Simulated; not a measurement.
# Ag2I4Pt6Zn2, a composed functional: a self-consistent calculation at fixed positions

Program: an electronic-structure code (development build), plane waves with its own PAW datasets. The cell is a stack of two films. It was generated, and needn't be a real material.

## Input

Lengths are in Å, energies in eV and positions fractional. Keys for the starting density, mixing and convergence are left out.

```yaml
crystal:
  lattice:
    - [4.801486, -0.011378, 0.047286]
    - [-2.390888, -4.075234, 0.028483]
    - [0.16033, -0.20408, 16.507431]
  atoms:
    - { symbol: Ag, position: [0.815665, 0.294126, 0.154596] }
    - { symbol: Ag, position: [0.437695, 0.639574, 0.445591] }
    - { symbol: I, position: [0.830487, 0.37249, 0.400317] }
    - { symbol: I, position: [0.446098, 0.592831, 0.073767] }
    - { symbol: I, position: [0.068996, 0.9194, 0.527242] }
    - { symbol: I, position: [0.150651, 0.983379, 0.228044] }
    - { symbol: Pt, position: [0.641202, 0.198752, 0.70489] }
    - { symbol: Pt, position: [0.017473, 0.903322, 0.87919] }
    - { symbol: Pt, position: [0.183794, 0.739052, 0.721721] }
    - { symbol: Pt, position: [0.521337, 0.418661, 0.897978] }
    - { symbol: Pt, position: [0.154466, 0.271631, 0.701659] }
    - { symbol: Pt, position: [0.530377, 0.946489, 0.893025] }
    - { symbol: Zn, position: [0.653496, 0.74307, 0.71136] }
    - { symbol: Zn, position: [0.994344, 0.43211, 0.881825] }
kpoints:
  mp_grid: { grid: [4, 5, 1], shift: [0.0, 0.5, 0.5] }
magnetization:
  spin_polarized: false
scf:
  occupations: { method: gaussian, width: 0.0913 }
  lower_state_search: "off"
hamiltonian:
  pseudopotentials: { kind: paw }
  xc: { exchange: r2scan, correlation: pbe }
basis:
  ecutwfc: 500
```

## Result

- Free energy: -127165.8869 eV per cell, -9083.2776 eV per atom (its zero depends on the PAW datasets)
- Energy extrapolated to zero smearing: -127165.8621 eV per cell
- Valence electrons: 238
- k-points at the start of the run: 11
- Spin: not polarised

Electrons near each atom are the smooth valence density's integral over a sphere (radii in Å: Ag 1.40, I 1.40, Pt 1.40, Zn 1.40). The spheres may overlap, only waves up to 11 Å⁻¹ are summed, and the values aren't ionic charges.

| Atom | Electrons |
|---|---|
| Ag 1 | 17.87 |
| Ag 2 | 17.98 |
| I 3 | 15.13 |
| I 4 | 15.02 |
| I 5 | 15.04 |
| I 6 | 15.08 |
| Pt 7 | 17.92 |
| Pt 8 | 17.78 |
| Pt 9 | 18.02 |
| Pt 10 | 17.81 |
| Pt 11 | 17.85 |
| Pt 12 | 17.79 |
| Zn 13 | 12.39 |
| Zn 14 | 12.48 |

Long-wave Fourier components of the smooth valence density, as its integral over the cell times exp(-iG·r), in electrons:

| h k l | d, Å | Re | Im |
|---|---|---|---|
| 0 0 1 | 16.501 | 13.5 | 51.8 |
| 0 0 2 | 8.251 | -21.8 | 18.1 |
| 0 0 3 | 5.500 | -25.9 | -17.7 |
| 1 0 0 | 4.146 | 0.57 | -2.49 |
| 1 -1 0 | 4.130 | -8.27 | 0.26 |
| 0 0 4 | 4.125 | -21.6 | 77.2 |
| 0 1 0 | 4.080 | -4.98 | 0.71 |
| 1 0 1 | 4.049 | -4.99 | 2.27 |
| 1 -1 1 | 4.010 | -1.66 | 3.28 |
| 1 -1 -1 | 4.002 | -0.93 | -1.68 |
| 1 0 -1 | 3.993 | -20.5 | 12.9 |
| 0 1 1 | 3.984 | -11.6 | 1.83 |
| 0 1 -1 | 3.938 | 6.06 | -16.8 |
| 1 0 2 | 3.749 | -23.9 | -4.55 |

This state isn't known to be the ground state.
